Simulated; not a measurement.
# C4Pd4Pb2, PBE: a self-consistent calculation at fixed positions

Program: an electronic-structure code (development build), plane waves with its own PAW datasets. The cell is a known structure type with other elements put in, then strained and with its atoms displaced. It was generated, and needn't be a real material.

## Input

Lengths are in Å, energies in eV and positions fractional. Keys for the starting density, mixing and convergence are left out.

```yaml
crystal:
  lattice:
    - [6.68563, -0.007781, -0.062139]
    - [-0.007781, 6.596539, -0.01775]
    - [-0.030371, -0.008676, 3.232963]
  atoms:
    - { symbol: C, position: [0.176362, 0.687056, 0.525962] }
    - { symbol: C, position: [0.303179, 0.181829, 0.531528] }
    - { symbol: C, position: [0.851717, 0.318218, 0.534549] }
    - { symbol: C, position: [0.685093, 0.842746, 0.478231] }
    - { symbol: Pd, position: [0.390621, 0.898031, 0.0148] }
    - { symbol: Pd, position: [0.153187, 0.365779, 0.982866] }
    - { symbol: Pd, position: [0.600158, 0.135772, 0.97651] }
    - { symbol: Pd, position: [0.867305, 0.626629, 0.99406] }
    - { symbol: Pb, position: [0.000583, 0.021658, 0.051046] }
    - { symbol: Pb, position: [0.486622, 0.47878, 0.91612] }
kpoints:
  mp_grid: { grid: [3, 3, 6], shift: [0.5, 0.0, 0.0] }
magnetization:
  spin_polarized: false
scf:
  occupations: { method: fermi_dirac }
  lower_state_search: "off"
hamiltonian:
  pseudopotentials: { kind: paw }
  xc: pbe
basis:
  ecutwfc: 420
```

## Result

- Free energy: -52687.1807 eV per cell, -5268.7181 eV per atom (its zero depends on the PAW datasets)
- Energy extrapolated to zero smearing: -52687.0735 eV per cell
- Valence electrons: 116
- k-points at the start of the run: 28
- Spin: not polarised

Electrons near each atom are the smooth valence density's integral over a sphere (radii in Å: C 1.06, Pd 1.40, Pb 1.40). The spheres may overlap, only waves up to 11 Å⁻¹ are summed, and the values aren't ionic charges.

| Atom | Electrons |
|---|---|
| C 1 | 3.18 |
| C 2 | 3.41 |
| C 3 | 3.23 |
| C 4 | 3.22 |
| Pd 5 | 17.62 |
| Pd 6 | 17.67 |
| Pd 7 | 17.81 |
| Pd 8 | 17.21 |
| Pb 9 | 12.17 |
| Pb 10 | 12.36 |

Long-wave Fourier components of the smooth valence density, as its integral over the cell times exp(-iG·r), in electrons:

| h k l | d, Å | Re | Im |
|---|---|---|---|
| 1 0 0 | 6.685 | -4.34 | -3.52 |
| 0 1 0 | 6.596 | 2.13 | -6.49 |
| 1 -1 0 | 4.701 | -6.46 | -2.64 |
| 1 1 0 | 4.690 | -16.6 | 2.25 |
| 2 0 0 | 3.342 | 11.2 | 2.57 |
| 0 2 0 | 3.298 | 9.85 | -0.05 |
| 0 0 1 | 3.232 | 53.8 | 5.02 |
| 2 -1 0 | 2.984 | 32.1 | 0.63 |
| 2 1 0 | 2.979 | -18.1 | -2.19 |
| 1 -2 0 | 2.961 | -28.5 | 2.45 |
| 1 2 0 | 2.955 | 22.6 | -6.26 |
| 1 0 -1 | 2.932 | -3.76 | 3.37 |
| 0 1 -1 | 2.909 | -2.20 | 3.34 |
| 0 1 1 | 2.897 | 4.59 | -10.7 |

This state isn't known to be the ground state.
